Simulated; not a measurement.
# Cl8Li6Co, r2SCAN: a self-consistent calculation at fixed positions

Program: an electronic-structure code (development build), plane waves with its own PAW datasets. The cell is a slab in vacuum. It was generated, and needn't be a real material.

## Input

Lengths are in Å, energies in eV and positions fractional. Keys for the starting density, mixing and convergence are left out.

```yaml
crystal:
  lattice:
    - [7.315215, 0.0, 0.0]
    - [3.665012, 6.385635, 0.0]
    - [0.0, 0.0, 16.467203]
  atoms:
    - { symbol: Cl, position: [0.434469, 0.99629, 0.229381] }
    - { symbol: Cl, position: [0.278786, 0.292347, 0.047549] }
    - { symbol: Cl, position: [0.800791, 0.290033, 0.046835] }
    - { symbol: Cl, position: [0.949759, 0.991674, 0.229529] }
    - { symbol: Cl, position: [0.946362, 0.471931, 0.225746] }
    - { symbol: Cl, position: [0.27895, 0.799615, 0.04774] }
    - { symbol: Cl, position: [0.437514, 0.489764, 0.230904] }
    - { symbol: Cl, position: [0.788473, 0.798189, 0.046316] }
    - { symbol: Li, position: [0.120181, 0.635523, 0.133047] }
    - { symbol: Li, position: [0.614867, 0.645953, 0.140955] }
    - { symbol: Li, position: [0.759838, 0.335405, 0.318357] }
    - { symbol: Li, position: [0.264178, 0.328035, 0.317331] }
    - { symbol: Li, position: [0.264748, 0.83384, 0.316078] }
    - { symbol: Li, position: [0.614269, 0.147927, 0.135993] }
    - { symbol: Co, position: [0.113726, 0.148032, 0.134289] }
kpoints:
  mp_grid: { grid: [3, 3, 1], shift: [0.0, 0.0, 0.0] }
magnetization:
  spin_polarized: false
scf:
  occupations: { method: gaussian, width: 0.0571 }
  lower_state_search: "off"
hamiltonian:
  pseudopotentials: { kind: paw }
  xc: r2scan
basis:
  ecutwfc: 500
```

## Result

- Free energy: -15050.1480 eV per cell, -1003.3432 eV per atom (its zero depends on the PAW datasets)
- Energy extrapolated to zero smearing: -15050.1349 eV per cell
- Valence electrons: 91
- k-points at the start of the run: 5
- Spin: not polarised

Electrons near each atom are the smooth valence density's integral over a sphere (radii in Å: Cl 1.28, Li 1.40, Co 1.39). The spheres may overlap, only waves up to 11 Å⁻¹ are summed, and the values aren't ionic charges.

| Atom | Electrons |
|---|---|
| Cl 1 | 6.23 |
| Cl 2 | 6.15 |
| Cl 3 | 6.14 |
| Cl 4 | 6.23 |
| Cl 5 | 6.24 |
| Cl 6 | 6.13 |
| Cl 7 | 6.25 |
| Cl 8 | 6.20 |
| Li 9 | 2.61 |
| Li 10 | 2.55 |
| Li 11 | 2.41 |
| Li 12 | 2.42 |
| Li 13 | 2.45 |
| Li 14 | 2.55 |
| Co 15 | 16.01 |

Long-wave Fourier components of the smooth valence density, as its integral over the cell times exp(-iG·r), in electrons:

| h k l | d, Å | Re | Im |
|---|---|---|---|
| 0 0 1 | 16.467 | 43.8 | -62.0 |
| 0 0 2 | 8.234 | -11.6 | -39.4 |
| 0 1 0 | 6.386 | 7.32 | -13.6 |
| 1 1 0 | 6.351 | 0.78 | -15.5 |
| 1 0 0 | 6.345 | 11.2 | -11.9 |
| 0 1 1 | 5.954 | -4.62 | -11.2 |
| 0 1 -1 | 5.954 | 16.7 | -1.36 |
| 1 1 1 | 5.925 | -13.6 | -9.65 |
| 1 1 -1 | 5.925 | 9.86 | -7.27 |
| 1 0 1 | 5.920 | -1.37 | -12.6 |
| 1 0 -1 | 5.920 | 17.4 | 2.59 |
| 0 0 3 | 5.489 | -5.98 | -6.69 |
| 0 1 2 | 5.046 | -8.76 | -4.92 |
| 0 1 -2 | 5.046 | 9.28 | 11.6 |

This state isn't known to be the ground state.
